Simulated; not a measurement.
# P8Si4, a composed functional: a self-consistent calculation at fixed positions

Program: an electronic-structure code (development build), plane waves with its own PAW datasets. The cell is disordered. It was generated, and needn't be a real material.

## Input

Lengths are in Å, energies in eV and positions fractional. Keys for the starting density, mixing and convergence are left out.

```yaml
crystal:
  lattice:
    - [7.09072, 0.601122, 0.896556]
    - [0.269514, 5.305753, 0.701607]
    - [-0.154342, 0.62362, 5.015621]
  atoms:
    - { symbol: P, position: [0.558923, 0.362058, 0.28335] }
    - { symbol: P, position: [0.615521, 0.779774, 0.518822] }
    - { symbol: P, position: [0.086603, 0.854506, 0.978334] }
    - { symbol: P, position: [0.108453, 0.207622, 0.549589] }
    - { symbol: P, position: [0.701881, 0.271716, 0.734345] }
    - { symbol: P, position: [0.125495, 0.289707, 0.036775] }
    - { symbol: P, position: [0.860761, 0.553726, 0.241262] }
    - { symbol: P, position: [0.98062, 0.635802, 0.653522] }
    - { symbol: Si, position: [0.38079, 0.56491, 0.863812] }
    - { symbol: Si, position: [0.866208, 0.058614, 0.31361] }
    - { symbol: Si, position: [0.408266, 0.042515, 0.829396] }
    - { symbol: Si, position: [0.304236, 0.723958, 0.362301] }
kpoints:
  mp_grid: { grid: [3, 4, 4], shift: [0.5, 0.5, 0.5] }
magnetization:
  spin_polarized: false
scf:
  occupations: { method: fermi_dirac }
  lower_state_search: "off"
hamiltonian:
  pseudopotentials: { kind: paw }
  xc: { exchange: r2scan, correlation: pbesol }
basis:
  ecutwfc: 500
```

## Result

- Free energy: -8646.4818 eV per cell, -720.5402 eV per atom (its zero depends on the PAW datasets)
- Energy extrapolated to zero smearing: -8646.4012 eV per cell
- Valence electrons: 56
- k-points at the start of the run: 24
- Spin: not polarised

Electrons near each atom are the smooth valence density's integral over a sphere (radii in Å: P 1.39, Si 1.40). The spheres may overlap, only waves up to 11 Å⁻¹ are summed, and the values aren't ionic charges.

| Atom | Electrons |
|---|---|
| P 1 | 4.53 |
| P 2 | 4.59 |
| P 3 | 4.79 |
| P 4 | 4.59 |
| P 5 | 4.39 |
| P 6 | 4.79 |
| P 7 | 4.68 |
| P 8 | 4.62 |
| Si 9 | 3.50 |
| Si 10 | 3.45 |
| Si 11 | 3.30 |
| Si 12 | 3.28 |

Long-wave Fourier components of the smooth valence density, as its integral over the cell times exp(-iG·r), in electrons:

| h k l | d, Å | Re | Im |
|---|---|---|---|
| 1 0 0 | 7.075 | 4.30 | -0.30 |
| 0 1 0 | 5.146 | -3.39 | -0.92 |
| 0 0 1 | 4.883 | -2.45 | 0.47 |
| 1 1 0 | 4.440 | 1.41 | -2.02 |
| 1 0 1 | 4.157 | 3.87 | -5.64 |
| 0 1 1 | 4.059 | 0.42 | 0.33 |
| 1 -1 0 | 3.929 | -0.21 | -2.00 |
| 1 0 -1 | 3.894 | -0.35 | -4.02 |
| 1 1 1 | 3.790 | 1.10 | 0.41 |
| 2 0 0 | 3.538 | 2.87 | -3.66 |
| 1 -1 -1 | 3.302 | -0.32 | -0.22 |
| 0 1 -1 | 3.183 | 0.30 | -2.67 |
| 2 1 0 | 3.106 | -4.35 | -0.22 |
| 2 0 1 | 2.965 | 1.35 | 0.89 |

This state isn't known to be the ground state.
